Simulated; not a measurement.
# TeClS3Co3, a composed functional: a self-consistent calculation at fixed positions

Program: an electronic-structure code (development build), plane waves with its own PAW datasets. The cell is a known structure type with other elements put in, at an estimated volume. It was generated, and needn't be a real material.

## Input

Lengths are in Å, energies in eV and positions fractional. Keys for the starting density, mixing and convergence are left out.

```yaml
crystal:
  lattice:
    - [3.657174, 2.111472, 3.445027]
    - [-3.657174, 2.111472, 3.445027]
    - [0.0, -4.222945, 3.445027]
  atoms:
    - { symbol: Te, position: [0.25, 0.25, 0.25] }
    - { symbol: Cl, position: [0.5705, 0.5705, 0.5705] }
    - { symbol: S, position: [0.97437, 0.46562, 0.97437] }
    - { symbol: S, position: [0.97437, 0.97437, 0.46562] }
    - { symbol: S, position: [0.46562, 0.97437, 0.97437] }
    - { symbol: Co, position: [0.76984, 0.19811, 0.76984] }
    - { symbol: Co, position: [0.76984, 0.76984, 0.19811] }
    - { symbol: Co, position: [0.19811, 0.76984, 0.76984] }
kpoints:
  mp_grid: { grid: [2, 2, 2], shift: [0, 0, 0] }
magnetization:
  spin_polarized: false
scf:
  occupations: { method: fermi_dirac }
hamiltonian:
  pseudopotentials: { kind: paw }
  xc:
    exchange: pbe
    correlation: pbe
    exx: { coeff: 0.23, omega: 0.243 }
basis:
  ecutwfc: 420
```

## Result

The hybrid ran on the mesh above. Its free energy and density were then corrected to a 4×4×4 mesh, by adding the change that a PBE run showed between the two meshes.

- Free energy: -26141.6603 eV per cell, -3267.7075 eV per atom (its zero depends on the PAW datasets)
- Valence electrons: 92
- k-points at the start of the run: 4
- Spin: not polarised

Electrons near each atom are the smooth valence density's integral over a sphere (radii in Å: Te 1.40, Cl 1.28, S 1.32, Co 1.39). The spheres may overlap, only waves up to 11 Å⁻¹ are summed, and the values aren't ionic charges.

| Atom | Electrons |
|---|---|
| Te 1 | 14.17 |
| Cl 2 | 6.26 |
| S 3 | 5.47 |
| S 4 | 5.47 |
| S 5 | 5.47 |
| Co 6 | 16.57 |
| Co 7 | 16.57 |
| Co 8 | 16.57 |

Long-wave Fourier components of the smooth valence density, as its integral over the cell times exp(-iG·r), in electrons:

| h k l | d, Å | Re | Im |
|---|---|---|---|
| 1 0 0 | 5.401 | 8.26 | 5.74 |
| 0 0 1 | 5.401 | 8.26 | 5.74 |
| 0 1 0 | 5.401 | 8.26 | 5.74 |
| 1 0 1 | 4.004 | 2.32 | 4.00 |
| 0 1 1 | 4.004 | 2.32 | 4.00 |
| 1 1 0 | 4.004 | 2.32 | 4.00 |
| 1 -1 0 | 3.657 | 0.72 | 0.00 |
| 1 0 -1 | 3.657 | 0.72 | 0.00 |
| 0 1 -1 | 3.657 | 0.72 | 0.00 |
| 1 1 1 | 3.445 | -12.2 | 49.5 |
| 1 -1 1 | 3.028 | -9.73 | -43.8 |
| 1 -1 -1 | 3.028 | -9.73 | 43.8 |
| 1 1 -1 | 3.028 | -9.73 | -43.8 |
| 2 0 0 | 2.700 | -33.2 | -1.48 |

This state isn't known to be the ground state.
